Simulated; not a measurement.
# Ca2In4P4, PBE0: a self-consistent calculation at fixed positions

Program: an electronic-structure code (development build), plane waves with its own PAW datasets. The cell is strained, with displaced atoms. It was generated, and needn't be a real material.

## Input

Lengths are in Å, energies in eV and positions fractional. Keys for the starting density, mixing and convergence are left out.

```yaml
crystal:
  lattice:
    - [1.97001, 3.401123, -0.013803]
    - [-1.973355, 3.403054, 0.001995]
    - [-0.068378, -0.029508, 17.042066]
  atoms:
    - { symbol: Ca, position: [0.986567, 0.933649, 0.492376] }
    - { symbol: Ca, position: [0.054976, 0.911925, 0.991313] }
    - { symbol: In, position: [0.713677, 0.609375, 0.335071] }
    - { symbol: In, position: [0.348047, 0.309636, 0.834305] }
    - { symbol: In, position: [0.58317, 0.706424, 0.162423] }
    - { symbol: In, position: [0.340686, 0.342938, 0.655288] }
    - { symbol: P, position: [0.306668, 0.322764, 0.41823] }
    - { symbol: P, position: [0.713558, 0.590976, 0.88402] }
    - { symbol: P, position: [0.360092, 0.270494, 0.110778] }
    - { symbol: P, position: [0.724277, 0.709398, 0.612787] }
kpoints:
  mp_grid: { grid: [3, 3, 1], shift: [0, 0, 0] }
magnetization:
  spin_polarized: false
scf:
  occupations: { method: gaussian, width: 0.0676 }
hamiltonian:
  pseudopotentials: { kind: paw }
  xc: pbe0
basis:
  ecutwfc: 420
```

## Result

The hybrid ran on the mesh above. Its free energy and density were then corrected to a 5×5×1 mesh, by adding the change that a PBE run showed between the two meshes.

- Free energy: -29067.5519 eV per cell, -2906.7552 eV per atom (its zero depends on the PAW datasets)
- Valence electrons: 92
- k-points at the start of the run: 5
- Spin: not polarised

Electrons near each atom are the smooth valence density's integral over a sphere (radii in Å: Ca 1.40, In 1.40, P 1.39). The spheres may overlap, only waves up to 11 Å⁻¹ are summed, and the values aren't ionic charges.

| Atom | Electrons |
|---|---|
| Ca 1 | 8.72 |
| Ca 2 | 8.45 |
| In 3 | 11.45 |
| In 4 | 11.74 |
| In 5 | 11.78 |
| In 6 | 11.80 |
| P 7 | 4.76 |
| P 8 | 4.87 |
| P 9 | 4.96 |
| P 10 | 4.98 |

Long-wave Fourier components of the smooth valence density, as the integral over the cell of the density times exp(-iG·r), in electrons:

| h k l | d, Å | Re | Im |
|---|---|---|---|
| 0 0 1 | 17.042 | -1.14 | 0.72 |
| 0 0 2 | 8.521 | 0.78 | 0.48 |
| 0 0 3 | 5.681 | -2.47 | 0.61 |
| 0 0 4 | 4.260 | -18.8 | 2.47 |
| 0 1 0 | 3.413 | -9.61 | 3.42 |
| 1 0 0 | 3.410 | -9.90 | -2.41 |
| 0 0 5 | 3.408 | 1.74 | -2.65 |
| 1 1 0 | 3.402 | -8.69 | 3.61 |
| 0 1 1 | 3.350 | 21.1 | 1.39 |
| 1 0 -1 | 3.349 | -20.6 | -4.18 |
| 0 1 -1 | 3.343 | -16.5 | 1.29 |
| 1 1 -1 | 3.338 | 23.5 | -2.12 |
| 1 0 1 | 3.338 | 13.3 | -2.89 |
| 1 1 1 | 3.334 | -19.3 | -5.78 |

This state isn't known to be the ground state.
